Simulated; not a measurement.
# SrO6GeTe, PBEsol: a self-consistent calculation at fixed positions

Program: an electronic-structure code (development build), plane waves with its own PAW datasets. The cell is strained, with displaced atoms. It was generated, and needn't be a real material. It carries a charge of +1 e.

## Input

Lengths are in Å, energies in eV and positions fractional. Keys for the starting density, mixing and convergence are left out.

```yaml
crystal:
  lattice:
    - [2.744953, 4.542344, -0.140785]
    - [-2.538333, 4.423052, 0.079577]
    - [-0.235077, -0.037699, 5.626929]
  atoms:
    - { symbol: Sr, position: [0.999692, 0.008203, 0.997277], spin: 0.1111 }
    - { symbol: O, position: [0.384337, 0.621907, 0.317654], spin: 0.1111 }
    - { symbol: O, position: [0.994889, 0.383142, 0.304394], spin: 0.1111 }
    - { symbol: O, position: [0.631546, 0.980996, 0.317396], spin: 0.1111 }
    - { symbol: O, position: [0.98358, 0.625623, 0.684367], spin: 0.1111 }
    - { symbol: O, position: [0.612886, 0.379712, 0.691063], spin: 0.1111 }
    - { symbol: O, position: [0.384698, 0.00374, 0.674929], spin: 0.1111 }
    - { symbol: Ge, position: [0.666222, 0.663388, 0.492888], spin: 0.1111 }
    - { symbol: Te, position: [0.357112, 0.313535, 0.50168], spin: 0.1111 }
kpoints:
  mp_grid: { grid: [4, 4, 3], shift: [0.5, 0.5, 0.0] }
magnetization:
  spin_polarized: true
scf:
  occupations: { method: fermi_dirac, width: 0.0449 }
hamiltonian:
  pseudopotentials: { kind: paw }
  xc: pbesol
basis:
  ecutwfc: 420
total_charge: 1.0
```

## Result

- Free energy: -18017.9513 eV per cell, -2001.9946 eV per atom (its zero depends on the PAW datasets)
- Energy extrapolated to zero smearing: -18017.9331 eV per cell
- Valence electrons: 75
- k-points at the start of the run: 24
- Spin: collinear
- Total spin moment of the cell: about 1.0 μB

Electrons near each atom are the smooth valence density's integral over a sphere (radii in Å: Sr 1.40, O 0.95, Ge 1.40, Te 1.40). The spheres may overlap, only waves up to 11 Å⁻¹ are summed, and the values aren't ionic charges. The spin moments are the program's own, from other spheres that don't overlap.

| Atom | Electrons | Spin moment, μB |
|---|---|---|
| Sr 1 | 7.91 | 0.00 |
| O 2 | 5.73 | 0.05 |
| O 3 | 5.57 | 0.23 |
| O 4 | 5.70 | 0.13 |
| O 5 | 5.53 | 0.35 |
| O 6 | 5.77 | 0.04 |
| O 7 | 5.79 | 0.07 |
| Ge 8 | 14.36 | 0.00 |
| Te 9 | 15.33 | 0.00 |

Long-wave Fourier components of the smooth valence density, as the integral over the cell of the density times exp(-iG·r), in electrons:

| h k l | d, Å | Re | Im |
|---|---|---|---|
| 0 0 1 | 5.612 | -30.8 | -0.42 |
| 1 0 0 | 4.631 | -11.5 | 1.52 |
| 1 1 0 | 4.479 | -9.74 | -0.11 |
| 0 1 0 | 4.453 | -8.51 | -0.83 |
| 1 0 -1 | 3.718 | 19.6 | -0.46 |
| 0 1 1 | 3.604 | 17.2 | 0.24 |
| 1 1 -1 | 3.519 | 18.5 | -0.56 |
| 1 1 1 | 3.483 | 16.1 | 0.04 |
| 1 0 1 | 3.442 | 19.4 | -1.20 |
| 0 1 -1 | 3.383 | 14.2 | -0.69 |
| 0 0 2 | 2.806 | 4.64 | 0.40 |
| 2 1 0 | 2.649 | 9.01 | -2.19 |
| 1 -1 0 | 2.633 | 10.4 | -2.15 |
| 1 2 0 | 2.549 | 8.94 | 0.51 |

This state isn't known to be the ground state.
